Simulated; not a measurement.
# SrHGeCo, PBE: a self-consistent calculation at fixed positions

Program: an electronic-structure code (development build), plane waves with its own PAW datasets. The cell is a known structure type with other elements put in, at an estimated volume. It was generated, and needn't be a real material.

## Input

Lengths are in Å, energies in eV and positions fractional. Keys for the starting density, mixing and convergence are left out.

```yaml
crystal:
  lattice:
    - [4.07080451, 0.0, 0.0]
    - [-2.03540226, 3.52542398, 0.0]
    - [0.0, 0.0, 4.79103626]
  atoms:
    - { symbol: Sr, position: [0.0, 0.0, 0.0] }
    - { symbol: H, position: [0.6667, 0.3333, 0.9056] }
    - { symbol: Ge, position: [0.3333, 0.6667, 0.4402] }
    - { symbol: Co, position: [0.6667, 0.3333, 0.5585], spin: 3, spin_axis: [1.0, 0.0, 0.0] }
kpoints:
  mp_grid: { grid: [5, 5, 4], shift: [0.0, 0.0, 0.0] }
magnetization:
  noncollinear: true
  spin_orbit: false
  spin_spiral: { q: [0.0, 0.0, 0.5] }
scf:
  occupations: { method: fermi_dirac, width: 0.0428 }
hamiltonian:
  pseudopotentials: { kind: paw }
  xc: pbe
basis:
  ecutwfc: 420
```

## Result

- Free energy: -12982.3452 eV per cell, -3245.5863 eV per atom (its zero depends on the PAW datasets)
- Energy extrapolated to zero smearing: -12982.3399 eV per cell
- Valence electrons: 42
- k-points at the start of the run: 33
- Spin: spinor wavefunctions, with every site's spin moment under 0.01 μB

Electrons near each atom are the smooth valence density's integral over a sphere (radii in Å: Sr 1.40, H 0.66, Ge 1.40, Co 1.39). The spheres may overlap, only waves up to 11 Å⁻¹ are summed, and the values aren't ionic charges.

| Atom | Electrons |
|---|---|
| Sr 1 | 8.12 |
| H 2 | 0.68 |
| Ge 3 | 12.97 |
| Co 4 | 16.67 |

Long-wave Fourier components of the smooth valence density, as its integral over the cell times exp(-iG·r), in electrons:

| h k l | d, Å | Re | Im |
|---|---|---|---|
| 0 0 1 | 4.791 | -17.3 | 1.51 |
| 0 1 0 | 3.525 | -6.91 | -3.37 |
| 1 0 0 | 3.525 | -6.91 | 3.37 |
| 1 -1 0 | 3.525 | -6.93 | -3.37 |
| 0 1 1 | 2.840 | 21.2 | 1.15 |
| 0 1 -1 | 2.840 | 6.96 | 2.50 |
| 1 0 1 | 2.840 | 6.96 | -2.50 |
| 1 0 -1 | 2.840 | 21.2 | -1.15 |
| 1 -1 1 | 2.840 | 21.2 | 1.15 |
| 1 -1 -1 | 2.840 | 6.98 | 2.50 |
| 0 0 2 | 2.396 | 17.7 | -1.09 |
| 1 1 0 | 2.035 | 19.9 | 0.00 |
| 1 -2 0 | 2.035 | 19.9 | 0.00 |
| 2 -1 0 | 2.035 | 19.9 | 0.00 |

This state isn't known to be the ground state.
